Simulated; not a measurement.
# B3LiCa4N6, PBEsol: a self-consistent calculation at fixed positions

Program: an electronic-structure code (development build), plane waves with its own PAW datasets. The cell is strained, with displaced atoms. It was generated, and needn't be a real material.

## Input

Lengths are in Å, energies in eV and positions fractional. Keys for the starting density, mixing and convergence are left out.

```yaml
crystal:
  lattice:
    - [-3.642188, 3.642336, 3.64236]
    - [3.642232, -3.642195, 3.642263]
    - [3.64231, 3.642318, -3.64222]
  atoms:
    - { symbol: B, position: [0.994044, 0.518209, 0.503247] }
    - { symbol: B, position: [0.48283, 0.972606, 0.473025] }
    - { symbol: B, position: [0.466366, 0.481226, 0.973279] }
    - { symbol: Li, position: [0.978603, 0.995376, 0.002809] }
    - { symbol: Ca, position: [0.491216, 0.500864, 0.495805] }
    - { symbol: Ca, position: [0.492467, 0.002784, 0.002279] }
    - { symbol: Ca, position: [0.987063, 0.002216, 0.496748] }
    - { symbol: Ca, position: [0.998849, 0.502961, 0.983138] }
    - { symbol: "N", position: [0.006696, 0.324148, 0.33921] }
    - { symbol: "N", position: [0.325009, 0.003934, 0.338171] }
    - { symbol: "N", position: [0.95696, 0.675719, 0.663376] }
    - { symbol: "N", position: [0.658069, 0.98573, 0.661638] }
    - { symbol: "N", position: [0.294149, 0.300299, 0.013427] }
    - { symbol: "N", position: [0.677378, 0.703527, 0.980063] }
kpoints:
  mp_grid: { grid: [4, 4, 4], shift: [0.0, 0.0, 0.0] }
magnetization:
  spin_polarized: false
scf:
  occupations: { method: fermi_dirac }
  lower_state_search: "off"
hamiltonian:
  pseudopotentials: { kind: paw }
  xc: pbesol
basis:
  ecutwfc: 420
```

## Result

- Free energy: -10120.7653 eV per cell, -722.9118 eV per atom (its zero depends on the PAW datasets)
- Energy extrapolated to zero smearing: -10120.7653 eV per cell
- Valence electrons: 82
- k-points at the start of the run: 36
- Spin: not polarised

Electrons near each atom are the smooth valence density's integral over a sphere (radii in Å: B 1.15, Li 1.40, Ca 1.40, N 1.02). The spheres may overlap, only waves up to 11 Å⁻¹ are summed, and the values aren't ionic charges.

| Atom | Electrons |
|---|---|
| B 1 | 4.49 |
| B 2 | 5.24 |
| B 3 | 3.45 |
| Li 4 | 2.99 |
| Ca 5 | 8.53 |
| Ca 6 | 8.43 |
| Ca 7 | 8.46 |
| Ca 8 | 8.41 |
| N 9 | 5.02 |
| N 10 | 5.25 |
| N 11 | 5.11 |
| N 12 | 5.13 |
| N 13 | 4.91 |
| N 14 | 4.81 |

Long-wave Fourier components of the smooth valence density, as its integral over the cell times exp(-iG·r), in electrons:

| h k l | d, Å | Re | Im |
|---|---|---|---|
| 1 0 0 | 5.151 | 1.43 | 0.14 |
| 0 0 1 | 5.151 | -0.47 | 0.58 |
| 0 1 0 | 5.151 | 2.66 | 0.74 |
| 1 0 -1 | 5.151 | 3.66 | -1.59 |
| 0 1 -1 | 5.151 | 3.34 | 0.96 |
| 1 -1 0 | 5.151 | 2.43 | 1.33 |
| 1 -1 1 | 3.642 | -7.61 | 0.18 |
| 1 1 -1 | 3.642 | -9.65 | 2.02 |
| 1 -1 -1 | 3.642 | -8.19 | -0.53 |
| 1 0 1 | 2.974 | -10.4 | -0.58 |
| 1 1 0 | 2.974 | -12.9 | -0.25 |
| 0 1 1 | 2.974 | -9.76 | -1.63 |
| 2 0 -1 | 2.974 | -10.1 | -2.21 |
| 2 -1 0 | 2.974 | -7.18 | -0.42 |

This state isn't known to be the ground state.
